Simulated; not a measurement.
# Zn12Ag12, a composed functional: a self-consistent calculation at fixed positions

Program: an electronic-structure code (development build), plane waves with its own PAW datasets. The cell is a slab in vacuum. It was generated, and needn't be a real material.

## Input

Lengths are in Å, energies in eV and positions fractional. Keys for the starting density, mixing and convergence are left out.

```yaml
crystal:
  lattice:
    - [3.127976, 0.0, 0.0]
    - [0.095161, -3.272123, 0.0]
    - [0.0, 0.0, 47.361511]
  atoms:
    - { symbol: Zn, position: [0.517849, 0.454423, 0.021444] }
    - { symbol: Zn, position: [0.570236, 0.464138, 0.08261] }
    - { symbol: Zn, position: [0.508773, 0.51509, 0.145826] }
    - { symbol: Zn, position: [0.534401, 0.502936, 0.219025] }
    - { symbol: Zn, position: [0.477378, 0.499039, 0.27609] }
    - { symbol: Zn, position: [0.527058, 0.601103, 0.349028] }
    - { symbol: Zn, position: [0.594165, 0.494351, 0.409773] }
    - { symbol: Zn, position: [0.605114, 0.493277, 0.480887] }
    - { symbol: Zn, position: [0.536894, 0.54388, 0.549124] }
    - { symbol: Zn, position: [0.604973, 0.451545, 0.61461] }
    - { symbol: Zn, position: [0.53459, 0.465359, 0.68144] }
    - { symbol: Zn, position: [0.638517, 0.504051, 0.743235] }
    - { symbol: Ag, position: [0.059967, 0.946949, 0.051056] }
    - { symbol: Ag, position: [0.147699, 0.99543, 0.120123] }
    - { symbol: Ag, position: [0.035379, 0.971197, 0.177593] }
    - { symbol: Ag, position: [0.929979, 0.991689, 0.253787] }
    - { symbol: Ag, position: [0.079804, 0.116635, 0.31927] }
    - { symbol: Ag, position: [0.071186, 0.983176, 0.384105] }
    - { symbol: Ag, position: [0.108094, 0.949173, 0.449422] }
    - { symbol: Ag, position: [0.992966, 0.968137, 0.511177] }
    - { symbol: Ag, position: [0.045744, 0.10447, 0.571126] }
    - { symbol: Ag, position: [0.042757, 0.982965, 0.644896] }
    - { symbol: Ag, position: [0.151056, 0.93098, 0.710622] }
    - { symbol: Ag, position: [0.036919, 0.010565, 0.773214] }
kpoints:
  mp_grid: { grid: [6, 6, 1], shift: [0.0, 0.5, 0.0] }
magnetization:
  spin_polarized: false
scf:
  occupations: { method: fermi_dirac }
  lower_state_search: "off"
hamiltonian:
  pseudopotentials: { kind: paw }
  xc: { exchange: { rpw86: 0.36, pbe: 0.64 }, correlation: pbesol }
basis:
  ecutwfc: 420
```

## Result

- Free energy: -131409.9152 eV per cell, -5475.4131 eV per atom (its zero depends on the PAW datasets)
- Energy extrapolated to zero smearing: -131409.8070 eV per cell
- Valence electrons: 372
- k-points at the start of the run: 18
- Spin: not polarised

Electrons near each atom are the smooth valence density's integral over a sphere (radii in Å: Zn 1.40, Ag 1.40). The spheres may overlap, only waves up to 11 Å⁻¹ are summed, and the values aren't ionic charges.

| Atom | Electrons |
|---|---|
| Zn 1 | 11.13 |
| Zn 2 | 11.27 |
| Zn 3 | 11.63 |
| Zn 4 | 11.17 |
| Zn 5 | 11.51 |
| Zn 6 | 11.37 |
| Zn 7 | 11.35 |
| Zn 8 | 11.41 |
| Zn 9 | 11.56 |
| Zn 10 | 11.24 |
| Zn 11 | 11.38 |
| Zn 12 | 11.41 |
| Ag 13 | 18.23 |
| Ag 14 | 18.32 |
| Ag 15 | 18.11 |
| Ag 16 | 18.36 |
| Ag 17 | 18.13 |
| Ag 18 | 18.31 |
| Ag 19 | 18.12 |
| Ag 20 | 18.21 |
| Ag 21 | 18.31 |
| Ag 22 | 18.14 |
| Ag 23 | 18.27 |
| Ag 24 | 18.06 |

Long-wave Fourier components of the smooth valence density, as its integral over the cell times exp(-iG·r), in electrons:

| h k l | d, Å | Re | Im |
|---|---|---|---|
| 0 0 1 | 47.361 | -75.0 | -52.9 |
| 0 0 2 | 23.681 | -21.2 | -68.4 |
| 0 0 3 | 15.787 | 12.3 | -49.7 |
| 0 0 4 | 11.840 | 15.9 | -11.8 |
| 0 0 5 | 9.472 | -12.4 | 6.05 |
| 0 0 6 | 7.894 | -15.7 | -13.4 |
| 0 0 7 | 6.766 | -1.14 | -13.7 |
| 0 0 8 | 5.920 | 12.8 | -26.5 |
| 0 0 9 | 5.262 | -1.99 | -17.3 |
| 0 0 10 | 4.736 | -27.6 | 6.04 |
| 0 0 11 | 4.306 | -10.8 | -4.36 |
| 0 0 12 | 3.947 | -6.40 | 4.23 |
| 0 0 13 | 3.643 | -2.78 | -33.7 |
| 0 0 14 | 3.383 | -4.83 | 26.5 |

This state isn't known to be the ground state.
